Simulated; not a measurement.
# B4Fe4Ho2, PBE: a self-consistent calculation at fixed positions

Program: an electronic-structure code (development build), plane waves with its own PAW datasets. The cell is a slab in vacuum. It was generated, and needn't be a real material.

## Input

Lengths are in Å, energies in eV and positions fractional. Keys for the starting density, mixing and convergence are left out.

```yaml
crystal:
  lattice:
    - [3.45, 0.0, 0.0]
    - [-1.731555, -5.070258, 0.0]
    - [0.0, 0.0, 15.918966]
  atoms:
    - { symbol: B, position: [0.679278, 0.298899, 0.050229] }
    - { symbol: B, position: [0.79891, 0.520798, 0.273465] }
    - { symbol: B, position: [0.437685, 0.870102, 0.112875] }
    - { symbol: B, position: [0.622657, 0.096901, 0.321094] }
    - { symbol: Fe, position: [0.304506, 0.569898, 0.02866] }
    - { symbol: Fe, position: [0.422483, 0.729555, 0.24425] }
    - { symbol: Fe, position: [0.82016, 0.634335, 0.140552] }
    - { symbol: Fe, position: [0.978073, 0.842902, 0.347823] }
    - { symbol: Ho, position: [0.118373, 0.20938, 0.194723] }
    - { symbol: Ho, position: [0.297803, 0.425709, 0.404689] }
kpoints:
  mp_grid: { grid: [6, 4, 1], shift: [0.5, 0.5, 0.0] }
magnetization:
  spin_polarized: false
scf:
  occupations: { method: fermi_dirac }
  lower_state_search: "off"
hamiltonian:
  pseudopotentials: { kind: paw }
  xc: pbe
basis:
  ecutwfc: 420
```

## Result

- Free energy: -41175.6678 eV per cell, -4117.5668 eV per atom (its zero depends on the PAW datasets)
- Energy extrapolated to zero smearing: -41174.8515 eV per cell
- Valence electrons: 118
- k-points at the start of the run: 12
- Spin: not polarised

Electrons near each atom are the smooth valence density's integral over a sphere (radii in Å: B 1.15, Fe 1.40, Ho 1.40). The spheres may overlap, only waves up to 11 Å⁻¹ are summed, and the values aren't ionic charges.

| Atom | Electrons |
|---|---|
| B 1 | 2.41 |
| B 2 | 3.01 |
| B 3 | 2.76 |
| B 4 | 2.68 |
| Fe 5 | 15.62 |
| Fe 6 | 16.38 |
| Fe 7 | 16.20 |
| Fe 8 | 15.97 |
| Ho 9 | 19.10 |
| Ho 10 | 19.01 |

Long-wave Fourier components of the smooth valence density, as its integral over the cell times exp(-iG·r), in electrons:

| h k l | d, Å | Re | Im |
|---|---|---|---|
| 0 0 1 | 15.919 | 10.4 | -83.0 |
| 0 0 2 | 7.960 | -18.6 | -2.67 |
| 0 0 3 | 5.306 | 4.01 | -13.4 |
| 0 1 0 | 5.070 | -26.6 | 15.8 |
| 0 1 1 | 4.831 | 3.32 | 15.8 |
| 0 1 -1 | 4.831 | -20.3 | -2.83 |
| 0 1 2 | 4.276 | -17.8 | -1.42 |
| 0 1 -2 | 4.276 | -18.3 | -8.41 |
| 0 0 4 | 3.980 | -8.58 | 11.0 |
| 0 1 3 | 3.666 | -4.05 | 33.5 |
| 0 1 -3 | 3.666 | -0.48 | -6.28 |
| 1 -1 0 | 3.267 | 25.0 | 19.4 |
| 1 0 0 | 3.265 | 6.09 | -24.3 |
| 1 -1 1 | 3.201 | 1.20 | -15.6 |

This state isn't known to be the ground state.
